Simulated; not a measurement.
# Ce2Os4, PBE: a self-consistent calculation at fixed positions

Program: an electronic-structure code (development build), plane waves with its own PAW datasets. The cell is strained, with displaced atoms. It was generated, and needn't be a real material.

## Input

Lengths are in Å, energies in eV and positions fractional. Keys for the starting density, mixing and convergence are left out.

```yaml
crystal:
  lattice:
    - [0.019656, 3.78241, 3.83628]
    - [3.793715, 0.023088, 3.832848]
    - [3.795173, 3.780436, 0.02163]
  atoms:
    - { symbol: Ce, position: [0.005485, 0.003328, 0.999373] }
    - { symbol: Ce, position: [0.253699, 0.254862, 0.243645] }
    - { symbol: Os, position: [0.630253, 0.622806, 0.632207] }
    - { symbol: Os, position: [0.124154, 0.613269, 0.630935] }
    - { symbol: Os, position: [0.612694, 0.622461, 0.144181] }
    - { symbol: Os, position: [0.6315, 0.119291, 0.627696] }
kpoints:
  mp_grid: { grid: [4, 4, 4], shift: [0.5, 0.0, 0.5] }
magnetization:
  spin_polarized: false
scf:
  occupations: { method: fermi_dirac }
  lower_state_search: "off"
hamiltonian:
  pseudopotentials: { kind: paw }
  xc: pbe
basis:
  ecutwfc: 420
```

## Result

- Free energy: -58690.6939 eV per cell, -9781.7823 eV per atom (its zero depends on the PAW datasets)
- Energy extrapolated to zero smearing: -58690.5611 eV per cell
- Valence electrons: 88
- k-points at the start of the run: 32
- Spin: not polarised

Electrons near each atom are the smooth valence density's integral over a sphere (radii in Å: Ce 1.40, Os 1.40). The spheres may overlap, only waves up to 11 Å⁻¹ are summed, and the values aren't ionic charges.

| Atom | Electrons |
|---|---|
| Ce 1 | 9.52 |
| Ce 2 | 9.52 |
| Os 3 | 15.01 |
| Os 4 | 15.03 |
| Os 5 | 15.02 |
| Os 6 | 15.02 |

Long-wave Fourier components of the smooth valence density, as the integral over the cell of the density times exp(-iG·r), in electrons:

| h k l | d, Å | Re | Im |
|---|---|---|---|
| 1 1 1 | 4.404 | -9.11 | -10.6 |
| 1 0 0 | 4.374 | -9.81 | 9.40 |
| 0 0 1 | 4.371 | -9.60 | 9.59 |
| 0 1 0 | 4.368 | -10.5 | 8.92 |
| 0 1 1 | 3.784 | 1.01 | -0.22 |
| 1 0 1 | 3.770 | -0.68 | -0.27 |
| 1 2 1 | 2.696 | 7.20 | 0.70 |
| 2 1 1 | 2.693 | 7.24 | -0.14 |
| 1 0 -1 | 2.683 | 7.33 | -2.42 |
| 1 1 2 | 2.678 | 7.27 | 1.75 |
| 0 1 -1 | 2.676 | 7.14 | -0.54 |
| 1 -1 0 | 2.663 | 7.07 | 1.25 |
| 2 2 1 | 2.309 | 11.2 | -12.2 |
| 2 1 0 | 2.301 | 10.6 | 12.5 |

This state isn't known to be the ground state. Spin polarisation was switched off, and a magnetic state may lie much lower.
